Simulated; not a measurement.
# PtC2N2S2, a composed functional: a self-consistent calculation at fixed positions

Program: an electronic-structure code (development build), plane waves with its own PAW datasets. The cell is a known structure type with other elements put in, at an estimated volume. It was generated, and needn't be a real material.

## Input

Lengths are in Å, energies in eV and positions fractional. Keys for the starting density, mixing and convergence are left out.

```yaml
crystal:
  lattice:
    - [4.005723, 0.0, 0.0]
    - [1.698583, 5.306143, 0.0]
    - [0.533198, 1.130421, 6.079636]
  atoms:
    - { symbol: Pt, position: [0.0, 0.0, 0.0] }
    - { symbol: C, position: [0.22451, 0.51547, 0.78756] }
    - { symbol: C, position: [0.77549, 0.48453, 0.21244] }
    - { symbol: "N", position: [0.84415, 0.28463, 0.15861] }
    - { symbol: "N", position: [0.15585, 0.71537, 0.84139] }
    - { symbol: S, position: [0.32667, 0.22294, 0.71543] }
    - { symbol: S, position: [0.67333, 0.77706, 0.28457] }
kpoints:
  mp_grid: { grid: [3, 2, 2], shift: [0, 0, 0] }
magnetization:
  spin_polarized: false
scf:
  occupations: { method: cold, width: 0.0223 }
hamiltonian:
  pseudopotentials: { kind: paw }
  xc: { exchange: pbesol, correlation: pbesol, exx: { coeff: 0.213 } }
basis:
  ecutwfc: 420
```

## Result

The hybrid ran on the mesh above. Its free energy and density were then corrected to a 5×4×3 mesh, by adding the change that a PBEsol run showed between the two meshes.

- Free energy: -15448.6921 eV per cell, -2206.9560 eV per atom (its zero depends on the PAW datasets)
- Valence electrons: 48
- k-points at the start of the run: 8
- Spin: not polarised

Electrons near each atom are the smooth valence density's integral over a sphere (radii in Å: Pt 1.40, C 1.06, N 1.02, S 1.32). The spheres may overlap, only waves up to 11 Å⁻¹ are summed, and the values aren't ionic charges.

| Atom | Electrons |
|---|---|
| Pt 1 | 17.25 |
| C 2 | 4.75 |
| C 3 | 4.75 |
| N 4 | 5.43 |
| N 5 | 5.43 |
| S 6 | 5.54 |
| S 7 | 5.54 |

Long-wave Fourier components of the smooth valence density, as its integral over the cell times exp(-iG·r), in electrons:

| h k l | d, Å | Re | Im |
|---|---|---|---|
| 0 0 1 | 6.080 | 20.1 | 0.00 |
| 0 1 0 | 5.217 | 8.23 | 0.00 |
| 0 1 1 | 4.374 | 11.8 | 0.00 |
| 1 0 0 | 3.814 | 14.9 | 0.00 |
| 0 1 -1 | 3.643 | 10.4 | 0.00 |
| 1 1 0 | 3.630 | 11.1 | 0.00 |
| 1 1 1 | 3.350 | 4.69 | 0.00 |
| 1 0 1 | 3.270 | 28.7 | 0.00 |
| 1 0 -1 | 3.192 | 0.02 | 0.00 |
| 0 0 2 | 3.040 | -0.43 | 0.00 |
| 1 1 -1 | 2.926 | 23.6 | 0.00 |
| 0 1 2 | 2.864 | 6.14 | 0.00 |
| 1 -1 0 | 2.720 | 6.39 | 0.00 |
| 0 2 0 | 2.608 | 3.80 | 0.00 |

This state isn't known to be the ground state.
